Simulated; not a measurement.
# F6CdPtLi4Si4, LDA: a self-consistent calculation at fixed positions

Program: an electronic-structure code (development build), plane waves with its own PAW datasets. The cell is a stack of two films. It was generated, and needn't be a real material.

## Input

Lengths are in Å, energies in eV and positions fractional. Keys for the starting density, mixing and convergence are left out.

```yaml
crystal:
  lattice:
    - [4.704966, -0.008177, -0.001015]
    - [-2.345401, -3.995075, -0.005118]
    - [-0.002563, 0.016396, 11.63444]
  atoms:
    - { symbol: F, position: [0.407732, 0.403806, 0.331971] }
    - { symbol: F, position: [0.693478, 0.036939, 0.335376] }
    - { symbol: F, position: [0.081125, 0.765159, 0.334379] }
    - { symbol: F, position: [0.044055, 0.086175, 0.056206] }
    - { symbol: F, position: [0.754397, 0.422739, 0.058969] }
    - { symbol: F, position: [0.369466, 0.70962, 0.050977] }
    - { symbol: Cd, position: [0.728756, 0.74433, 0.201115] }
    - { symbol: Pt, position: [0.413812, 0.091518, 0.438663] }
    - { symbol: Li, position: [0.33674, 0.20802, 0.670726] }
    - { symbol: Li, position: [0.675806, 0.8792, 0.911766] }
    - { symbol: Li, position: [0.679177, 0.882365, 0.732056] }
    - { symbol: Li, position: [0.026247, 0.53288, 0.966431] }
    - { symbol: Si, position: [0.668897, 0.864359, 0.545308] }
    - { symbol: Si, position: [0.013485, 0.548307, 0.786782] }
    - { symbol: Si, position: [0.012859, 0.527845, 0.611702] }
    - { symbol: Si, position: [0.353079, 0.206806, 0.853686] }
kpoints:
  mp_grid: { grid: [5, 5, 2], shift: [0.5, 0.0, 0.5] }
magnetization:
  spin_polarized: false
scf:
  occupations: { method: gaussian, width: 0.0935 }
  lower_state_search: "off"
hamiltonian:
  pseudopotentials: { kind: paw }
  xc: lda
basis:
  ecutwfc: 420
```

## Result

- Free energy: -28360.3211 eV per cell, -1772.5201 eV per atom (its zero depends on the PAW datasets)
- Energy extrapolated to zero smearing: -28360.3037 eV per cell
- Valence electrons: 108
- k-points at the start of the run: 25
- Spin: not polarised

Electrons near each atom are the smooth valence density's integral over a sphere (radii in Å: F 0.96, Cd 1.40, Pt 1.40, Li 1.40, Si 1.40). The spheres may overlap, only waves up to 11 Å⁻¹ are summed, and the values aren't ionic charges.

| Atom | Electrons |
|---|---|
| F 1 | 6.73 |
| F 2 | 6.75 |
| F 3 | 6.69 |
| F 4 | 6.58 |
| F 5 | 6.67 |
| F 6 | 6.65 |
| Cd 7 | 18.60 |
| Pt 8 | 17.39 |
| Li 9 | 3.10 |
| Li 10 | 2.89 |
| Li 11 | 3.14 |
| Li 12 | 5.60 |
| Si 13 | 3.22 |
| Si 14 | 3.58 |
| Si 15 | 3.37 |
| Si 16 | 2.96 |

Long-wave Fourier components of the smooth valence density, as its integral over the cell times exp(-iG·r), in electrons:

| h k l | d, Å | Re | Im |
|---|---|---|---|
| 0 0 1 | 11.634 | -0.72 | -32.7 |
| 0 0 2 | 5.817 | 1.41 | 4.99 |
| 1 0 0 | 4.062 | -12.5 | 9.47 |
| 1 -1 0 | 4.049 | 7.95 | -7.45 |
| 0 1 0 | 3.999 | 9.78 | 11.3 |
| 0 0 3 | 3.878 | 11.2 | -15.5 |
| 1 0 -1 | 3.837 | 2.04 | 3.76 |
| 1 0 1 | 3.833 | 24.7 | 17.3 |
| 1 -1 1 | 3.825 | 4.33 | -0.09 |
| 1 -1 -1 | 3.823 | 11.9 | 25.3 |
| 0 1 -1 | 3.785 | -26.0 | 14.3 |
| 0 1 1 | 3.779 | -1.24 | 6.86 |
| 1 0 -2 | 3.333 | -14.4 | -6.20 |
| 1 0 2 | 3.327 | 10.0 | -23.4 |

This state isn't known to be the ground state.
